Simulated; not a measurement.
# Cd2Rh4O7N, a composed functional: a self-consistent calculation at fixed positions

Program: an electronic-structure code (development build), plane waves with its own PAW datasets. The cell is a crystal's, with a point defect. It was generated, and needn't be a real material.

## Input

Lengths are in Å, energies in eV and positions fractional. Keys for the starting density, mixing and convergence are left out.

```yaml
crystal:
  lattice:
    - [0.073897, 4.269538, 4.542407]
    - [4.282071, 0.054017, 4.562287]
    - [4.187786, 4.195133, 0.148302]
  atoms:
    - { symbol: Cd, position: [0.005314, 0.980781, 0.997588] }
    - { symbol: Cd, position: [0.221399, 0.262161, 0.239072] }
    - { symbol: Rh, position: [0.639707, 0.598096, 0.612821] }
    - { symbol: Rh, position: [0.126364, 0.633569, 0.614125] }
    - { symbol: Rh, position: [0.623914, 0.579546, 0.157443] }
    - { symbol: Rh, position: [0.639439, 0.103736, 0.65608] }
    - { symbol: O, position: [0.418355, 0.370122, 0.404789] }
    - { symbol: "N", position: [0.407404, 0.822166, 0.929468] }
    - { symbol: O, position: [0.382443, 0.403156, 0.842563] }
    - { symbol: O, position: [0.887467, 0.387767, 0.832853] }
    - { symbol: O, position: [0.814951, 0.429954, 0.368403] }
    - { symbol: O, position: [0.849844, 0.855119, 0.863209] }
    - { symbol: O, position: [0.387836, 0.809596, 0.348537] }
    - { symbol: O, position: [0.856854, 0.85673, 0.433044] }
kpoints:
  mp_grid: { grid: [4, 4, 4], shift: [0.5, 0.0, 0.0] }
magnetization:
  spin_polarized: false
scf:
  occupations: { method: fermi_dirac }
  lower_state_search: "off"
hamiltonian:
  pseudopotentials: { kind: paw }
  xc: { exchange: { pbe: 0.46, rpw86: 0.54 }, correlation: pbesol }
basis:
  ecutwfc: 420
```

## Result

- Free energy: -46692.8059 eV per cell, -3335.2004 eV per atom (its zero depends on the PAW datasets)
- Energy extrapolated to zero smearing: -46692.7264 eV per cell
- Valence electrons: 155
- k-points at the start of the run: 32
- Spin: not polarised

Electrons near each atom are the smooth valence density's integral over a sphere (radii in Å: Cd 1.40, Rh 1.40, O 0.95, N 1.02). The spheres may overlap, only waves up to 11 Å⁻¹ are summed, and the values aren't ionic charges.

| Atom | Electrons |
|---|---|
| Cd 1 | 19.19 |
| Cd 2 | 19.05 |
| Rh 3 | 17.00 |
| Rh 4 | 16.93 |
| Rh 5 | 18.02 |
| Rh 6 | 17.06 |
| O 7 | 5.79 |
| N 8 | 4.90 |
| O 9 | 5.78 |
| O 10 | 5.71 |
| O 11 | 6.09 |
| O 12 | 5.87 |
| O 13 | 5.83 |
| O 14 | 5.76 |

Long-wave Fourier components of the smooth valence density, as its integral over the cell times exp(-iG·r), in electrons:

| h k l | d, Å | Re | Im |
|---|---|---|---|
| 1 1 1 | 5.053 | -14.1 | -4.68 |
| 0 1 0 | 4.973 | -12.9 | 6.60 |
| 1 0 0 | 4.943 | -1.87 | 8.96 |
| 0 0 1 | 4.832 | -6.15 | 3.31 |
| 1 1 0 | 4.474 | 6.55 | 1.12 |
| 1 0 1 | 4.204 | -2.45 | -2.56 |
| 0 1 1 | 4.196 | 6.97 | 2.26 |
| 1 2 1 | 3.122 | 28.1 | -1.30 |
| 2 1 1 | 3.110 | 29.2 | 5.17 |
| 0 1 -1 | 3.019 | 27.5 | -7.57 |
| 1 0 -1 | 3.003 | 28.4 | -6.70 |
| 1 -1 0 | 2.978 | 28.4 | -2.14 |
| 1 1 2 | 2.961 | 24.9 | 5.79 |
| 2 2 1 | 2.717 | 27.3 | -25.9 |

This state isn't known to be the ground state.
